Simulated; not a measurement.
# Sc2C2O6, PBE: a self-consistent calculation at fixed positions

Program: an electronic-structure code (development build), plane waves with its own PAW datasets. The cell is a known structure type with other elements put in, then strained and with its atoms displaced. It was generated, and needn't be a real material.

## Input

Lengths are in Å, energies in eV and positions fractional. Keys for the starting density, mixing and convergence are left out.

```yaml
crystal:
  lattice:
    - [4.855513, -0.01928, 0.029906]
    - [-2.444453, 4.432873, -0.124975]
    - [0.043127, -3.084741, 5.368925]
  atoms:
    - { symbol: Sc, position: [0.00217, 0.999388, 0.000597] }
    - { symbol: Sc, position: [0.496992, 0.006742, 0.5168] }
    - { symbol: C, position: [0.242855, 0.494376, 0.748607] }
    - { symbol: C, position: [0.74715, 0.504643, 0.250202] }
    - { symbol: O, position: [0.53371, 0.510519, 0.750031] }
    - { symbol: O, position: [0.257408, 0.769061, 0.73851] }
    - { symbol: O, position: [0.976145, 0.214857, 0.755386] }
    - { symbol: O, position: [0.466371, 0.502825, 0.255202] }
    - { symbol: O, position: [0.736566, 0.207035, 0.246014] }
    - { symbol: O, position: [0.04026, 0.786525, 0.245521] }
kpoints:
  mp_grid: { grid: [5, 5, 4], shift: [0.5, 0.0, 0.5] }
magnetization:
  spin_polarized: false
scf:
  occupations: { method: fermi_dirac, width: 0.03 }
  lower_state_search: "off"
hamiltonian:
  pseudopotentials: { kind: paw }
  xc: pbe
basis:
  ecutwfc: 420
```

## Result

- Free energy: -8181.4247 eV per cell, -818.1425 eV per atom (its zero depends on the PAW datasets)
- Energy extrapolated to zero smearing: -8181.4156 eV per cell
- Valence electrons: 66
- k-points at the start of the run: 50
- Spin: not polarised

Electrons near each atom are the smooth valence density's integral over a sphere (radii in Å: Sc 1.40, C 1.06, O 0.95). The spheres may overlap, only waves up to 11 Å⁻¹ are summed, and the values aren't ionic charges.

| Atom | Electrons |
|---|---|
| Sc 1 | 9.58 |
| Sc 2 | 9.59 |
| C 3 | 4.98 |
| C 4 | 4.68 |
| O 5 | 5.88 |
| O 6 | 5.84 |
| O 7 | 5.82 |
| O 8 | 5.87 |
| O 9 | 5.73 |
| O 10 | 5.75 |

Long-wave Fourier components of the smooth valence density, as its integral over the cell times exp(-iG·r), in electrons:

| h k l | d, Å | Re | Im |
|---|---|---|---|
| 0 0 1 | 5.290 | -0.08 | 0.83 |
| 0 1 -1 | 4.314 | 0.40 | -0.17 |
| 1 -1 0 | 4.086 | 0.24 | 0.38 |
| 1 0 0 | 4.084 | -0.59 | -0.76 |
| 1 -1 1 | 3.815 | 2.97 | -0.08 |
| 0 1 0 | 3.780 | 3.82 | 0.26 |
| 1 0 -1 | 3.763 | 4.24 | 0.95 |
| 0 1 -2 | 3.029 | 20.8 | 1.09 |
| 1 0 1 | 2.878 | 21.4 | 0.18 |
| 1 -1 -1 | 2.857 | 21.7 | 0.63 |
| 0 0 2 | 2.645 | -16.4 | -1.74 |
| 1 -1 2 | 2.591 | -0.68 | 0.98 |
| 1 0 -2 | 2.558 | 1.07 | -0.75 |
| 1 -2 1 | 2.527 | 3.39 | 0.56 |

This state isn't known to be the ground state.
